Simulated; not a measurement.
# ReO6Ba2Ca, RPBE: a self-consistent calculation at fixed positions

Program: an electronic-structure code (development build), plane waves with its own PAW datasets. The cell matches entry 1529017 of the Crystallography Open Database, at 1.032 times its volume per atom.

## Input

Lengths are in Å, energies in eV and positions fractional. Keys for the starting density, mixing and convergence are left out.

```yaml
crystal:
  lattice:
    - [0.0, 4.228944, 4.228944]
    - [4.228944, 0.0, 4.228944]
    - [4.228944, 4.228944, 0.0]
  atoms:
    - { symbol: Re, position: [0.0, 0.0, 0.0] }
    - { symbol: O, position: [0.767, 0.233, 0.233] }
    - { symbol: O, position: [0.233, 0.767, 0.233] }
    - { symbol: O, position: [0.233, 0.767, 0.767] }
    - { symbol: O, position: [0.767, 0.233, 0.767] }
    - { symbol: O, position: [0.233, 0.233, 0.767] }
    - { symbol: O, position: [0.767, 0.767, 0.233] }
    - { symbol: Ba, position: [0.25, 0.25, 0.25] }
    - { symbol: Ba, position: [0.75, 0.75, 0.75] }
    - { symbol: Ca, position: [0.5, 0.5, 0.5] }
kpoints:
  mp_grid: { grid: [4, 4, 4], shift: [0.0, 0.0, 0.0] }
magnetization:
  spin_polarized: false
scf:
  occupations: { method: gaussian, width: 0.076 }
  lower_state_search: "off"
hamiltonian:
  pseudopotentials: { kind: paw }
  xc: rpbe
basis:
  ecutwfc: 420
```

## Result

- Free energy: -28045.6378 eV per cell, -2804.5638 eV per atom (its zero depends on the PAW datasets)
- Energy extrapolated to zero smearing: -28045.6299 eV per cell
- Valence electrons: 81
- k-points at the start of the run: 8
- Spin: not polarised

Electrons near each atom are the smooth valence density's integral over a sphere (radii in Å: Re 1.40, O 0.95, Ba 1.40, Ca 1.40). The spheres may overlap, only waves up to 11 Å⁻¹ are summed, and the values aren't ionic charges.

| Atom | Electrons |
|---|---|
| Re 1 | 14.24 |
| O 2 | 5.69 |
| O 3 | 5.69 |
| O 4 | 5.69 |
| O 5 | 5.69 |
| O 6 | 5.69 |
| O 7 | 5.69 |
| Ba 8 | 7.36 |
| Ba 9 | 7.36 |
| Ca 10 | 8.84 |

Long-wave Fourier components of the smooth valence density, as the integral over the cell of the density times exp(-iG·r), in electrons:

| h k l | d, Å | Re | Im |
|---|---|---|---|
| 0 0 1 | 4.883 | 7.20 | 0.00 |
| 0 1 0 | 4.883 | 7.20 | 0.00 |
| 1 0 0 | 4.883 | 7.20 | 0.00 |
| 1 1 1 | 4.883 | 7.20 | 0.00 |
| 0 1 1 | 4.229 | 17.5 | 0.00 |
| 1 0 1 | 4.229 | 17.5 | 0.00 |
| 1 1 0 | 4.229 | 17.5 | 0.00 |
| 0 1 -1 | 2.990 | 11.8 | 0.00 |
| 1 0 -1 | 2.990 | 11.8 | 0.00 |
| 1 1 2 | 2.990 | 11.8 | 0.00 |
| 1 2 1 | 2.990 | 11.8 | 0.00 |
| 1 -1 0 | 2.990 | 11.8 | 0.00 |
| 2 1 1 | 2.990 | 11.8 | 0.00 |
| 0 1 2 | 2.550 | 0.89 | 0.00 |

This state isn't known to be the ground state.
